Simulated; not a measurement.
# Tb3ScN, r2SCAN +U: a self-consistent calculation at fixed positions

Program: an electronic-structure code (development build), plane waves with its own PAW datasets. The cell is a slab in vacuum. It was generated, and needn't be a real material.

## Input

Lengths are in Å, energies in eV and positions fractional. Keys for the starting density, mixing and convergence are left out.

```yaml
crystal:
  lattice:
    - [6.526343, 0.0, 0.0]
    - [0.001749, -4.507875, 0.0]
    - [0.0, 0.0, 18.93334365]
  atoms:
    - { symbol: Tb, position: [0.626869, 0.537279, 0.45339987] }
    - { symbol: Tb, position: [0.864171, 0.945492, 0.55105658] }
    - { symbol: Tb, position: [0.128513, 0.524789, 0.44894342] }
    - { symbol: Sc, position: [0.376745, 0.041792, 0.53717841] }
    - { symbol: "N", position: [0.869283, 0.492973, 0.53680881] }
kpoints:
  mp_grid: { grid: [3, 4, 1], shift: [0.0, 0.0, 0.0] }
magnetization:
  spin_polarized: false
scf:
  occupations: { method: fermi_dirac }
hamiltonian:
  pseudopotentials: { kind: paw }
  xc: r2scan
  hubbard:
    projectors: all-electron-ortho-atomic
    sites: [{ species: Tb, l: f, u_eff: 5.16 }]
efield:
  axis: 3
  dipole_correction: true
  amplitude: -0.016
basis:
  ecutwfc: 500
```

## Result

- Free energy: -32374.6513 eV per cell, -6474.9303 eV per atom (its zero depends on the PAW datasets)
- Energy extrapolated to zero smearing: -32374.5451 eV per cell
- Valence electrons: 73
- k-points at the start of the run: 7
- Spin: not polarised

Electrons near each atom are the smooth valence density's integral over a sphere (radii in Å: Tb 1.40, Sc 1.40, N 1.02). The spheres may overlap, only waves up to 11 Å⁻¹ are summed, and the values aren't ionic charges.

| Atom | Electrons |
|---|---|
| Tb 1 | 16.85 |
| Tb 2 | 17.00 |
| Tb 3 | 16.75 |
| Sc 4 | 9.42 |
| N 5 | 4.92 |

Eigenvalues of the Hubbard occupation matrices (for one spin):

- Tb 1 4f: 0.01 0.01 0.03 1.00 1.00 1.00 1.00
- Tb 2 4f: 0.00 0.01 0.04 1.00 1.00 1.00 1.00
- Tb 3 4f: 0.01 0.02 0.04 1.00 1.00 1.00 1.00

Long-wave Fourier components of the smooth valence density, as its integral over the cell times exp(-iG·r), in electrons:

| h k l | d, Å | Re | Im |
|---|---|---|---|
| 0 0 1 | 18.933 | -68.8 | -1.77 |
| 0 0 2 | 9.467 | 57.1 | 3.08 |
| 1 0 0 | 6.526 | 7.21 | 9.25 |
| 0 0 3 | 6.311 | -40.7 | -3.69 |
| 1 0 1 | 6.170 | -10.1 | -6.41 |
| 1 0 -1 | 6.170 | -3.11 | -11.0 |
| 1 0 2 | 5.373 | 11.3 | 2.91 |
| 1 0 -2 | 5.373 | -1.44 | 11.5 |
| 0 0 4 | 4.733 | 22.6 | 3.58 |
| 1 0 3 | 4.537 | -10.6 | 0.70 |
| 1 0 -3 | 4.537 | 5.61 | -10.7 |
| 0 1 0 | 4.508 | -11.1 | 8.34 |
| 0 1 1 | 4.385 | 11.1 | 5.36 |
| 0 1 -1 | 4.385 | 9.94 | -21.0 |

This state isn't known to be the ground state.
